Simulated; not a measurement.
# Ag2S4Pd2, PBE with spin-orbit coupling: a self-consistent calculation at fixed positions

Program: an electronic-structure code (development build), plane waves with its own PAW datasets. The cell is a known structure type with other elements put in, at an estimated volume. It was generated, and needn't be a real material.

## Input

Lengths are in Å, energies in eV and positions fractional. Keys for the starting density, mixing and convergence are left out.

```yaml
crystal:
  lattice:
    - [0.0, 5.51867387, 0.0]
    - [5.51867387, 0.0, 0.0]
    - [2.75933743, 2.75933743, -5.30086457]
  atoms:
    - { symbol: Ag, position: [0.0, 0.0, 0.0] }
    - { symbol: Ag, position: [0.75, 0.25, 0.5] }
    - { symbol: S, position: [0.375, 0.3794, 0.75] }
    - { symbol: S, position: [0.6206, 0.125, 0.25] }
    - { symbol: S, position: [0.875, 0.8706, 0.75] }
    - { symbol: S, position: [0.1294, 0.625, 0.25] }
    - { symbol: Pd, position: [0.5, 0.5, 0.0], spin: 1, spin_axis: [0.4192, 0.4192, -0.80532] }
    - { symbol: Pd, position: [0.25, 0.75, 0.5], spin: 1, spin_axis: [0.4192, 0.4192, -0.80532] }
kpoints:
  mp_grid: { grid: [4, 4, 4], shift: [0.0, 0.0, 0.0] }
magnetization:
  noncollinear: true
  spin_orbit: true
scf:
  occupations: { method: fermi_dirac, width: 0.0234 }
hamiltonian:
  pseudopotentials: { kind: paw_fr }
  xc: pbe
basis:
  ecutwfc: 420
```

## Result

- Free energy: -32743.4680 eV per cell, -4092.9335 eV per atom (its zero depends on the PAW datasets)
- Energy extrapolated to zero smearing: -32743.4608 eV per cell
- Valence electrons: 98
- k-points at the start of the run: 36
- Spin: spinor wavefunctions, with every site's spin moment under 0.01 μB

Electrons near each atom are the smooth valence density's integral over a sphere (radii in Å: Ag 1.40, S 1.32, Pd 1.40). The spheres may overlap, only waves up to 11 Å⁻¹ are summed, and the values aren't ionic charges.

| Atom | Electrons |
|---|---|
| Ag 1 | 18.31 |
| Ag 2 | 18.31 |
| S 3 | 5.48 |
| S 4 | 5.48 |
| S 5 | 5.48 |
| S 6 | 5.48 |
| Pd 7 | 17.40 |
| Pd 8 | 17.40 |

Long-wave Fourier components of the smooth valence density, as its integral over the cell times exp(-iG·r), in electrons:

| h k l | d, Å | Re | Im |
|---|---|---|---|
| 0 1 1 | 4.895 | 0.82 | 0.82 |
| 1 0 1 | 4.895 | 0.82 | -0.82 |
| 0 1 0 | 4.895 | 0.82 | -0.82 |
| 1 0 0 | 4.895 | 0.82 | 0.82 |
| 1 1 2 | 3.143 | 49.9 | -11.1 |
| 1 -1 1 | 3.143 | 49.9 | 11.1 |
| 1 -1 -1 | 3.143 | 49.9 | -11.1 |
| 1 1 0 | 3.143 | 49.9 | 11.1 |
| 0 1 2 | 2.976 | 1.13 | -1.13 |
| 1 0 2 | 2.976 | 1.13 | 1.13 |
| 0 1 -1 | 2.976 | 1.13 | 1.13 |
| 1 0 -1 | 2.976 | 1.13 | -1.13 |
| 0 2 1 | 2.759 | 36.4 | 0.00 |
| 2 0 1 | 2.759 | 36.4 | 0.00 |

This state isn't known to be the ground state.
